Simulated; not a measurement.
# Cs2Gd2S4, PBE: a self-consistent calculation at fixed positions

Program: an electronic-structure code (development build), plane waves with its own PAW datasets. The cell is strained, with displaced atoms. It was generated, and needn't be a real material.

## Input

Lengths are in Å, energies in eV and positions fractional. Keys for the starting density, mixing and convergence are left out.

```yaml
crystal:
  lattice:
    - [2.080063, 3.602293, 0.000686]
    - [-2.079302, 3.601853, -0.000514]
    - [0.004671, 0.000387, 16.183589]
  atoms:
    - { symbol: Cs, position: [0.334557, 0.333332, 0.24774] }
    - { symbol: Cs, position: [0.657411, 0.665024, 0.748382] }
    - { symbol: Gd, position: [0.998647, 0.989199, 0.003061] }
    - { symbol: Gd, position: [0.991432, 0.000184, 0.496526] }
    - { symbol: S, position: [0.327633, 0.330746, 0.60068] }
    - { symbol: S, position: [0.667357, 0.672838, 0.097181] }
    - { symbol: S, position: [0.33505, 0.335377, 0.900788] }
    - { symbol: S, position: [0.662477, 0.681437, 0.397025] }
kpoints:
  mp_grid: { grid: [5, 5, 2], shift: [0.0, 0.0, 0.0] }
magnetization:
  spin_polarized: false
scf:
  occupations: { method: fermi_dirac }
  lower_state_search: "off"
hamiltonian:
  pseudopotentials: { kind: paw }
  xc: pbe
basis:
  ecutwfc: 420
```

## Result

- Free energy: -33613.6817 eV per cell, -4201.7102 eV per atom (its zero depends on the PAW datasets)
- Energy extrapolated to zero smearing: -33612.8269 eV per cell
- Valence electrons: 78
- k-points at the start of the run: 26
- Spin: not polarised

Electrons near each atom are the smooth valence density's integral over a sphere (radii in Å: Cs 1.40, Gd 1.40, S 1.32). The spheres may overlap, only waves up to 11 Å⁻¹ are summed, and the values aren't ionic charges.

| Atom | Electrons |
|---|---|
| Cs 1 | 6.72 |
| Cs 2 | 6.71 |
| Gd 3 | 15.71 |
| Gd 4 | 15.69 |
| S 5 | 5.27 |
| S 6 | 5.32 |
| S 7 | 5.27 |
| S 8 | 5.30 |

Long-wave Fourier components of the smooth valence density, as its integral over the cell times exp(-iG·r), in electrons:

| h k l | d, Å | Re | Im |
|---|---|---|---|
| 0 0 1 | 16.184 | 0.19 | -0.72 |
| 0 0 2 | 8.092 | 24.4 | -0.18 |
| 0 0 3 | 5.394 | 0.58 | -1.77 |
| 0 0 4 | 4.046 | 22.2 | 0.24 |
| 1 0 0 | 3.602 | 12.5 | 0.57 |
| 1 1 0 | 3.602 | 12.6 | 1.57 |
| 0 1 0 | 3.602 | 13.1 | 1.01 |
| 1 0 1 | 3.517 | 0.13 | -1.02 |
| 0 1 -1 | 3.516 | -0.51 | 1.50 |
| 1 1 1 | 3.516 | 0.43 | 0.27 |
| 1 1 -1 | 3.516 | -0.11 | 0.51 |
| 1 0 -1 | 3.516 | -0.28 | 0.10 |
| 0 1 1 | 3.515 | -0.06 | 0.02 |
| 1 0 2 | 3.292 | 24.3 | 0.70 |

This state isn't known to be the ground state.
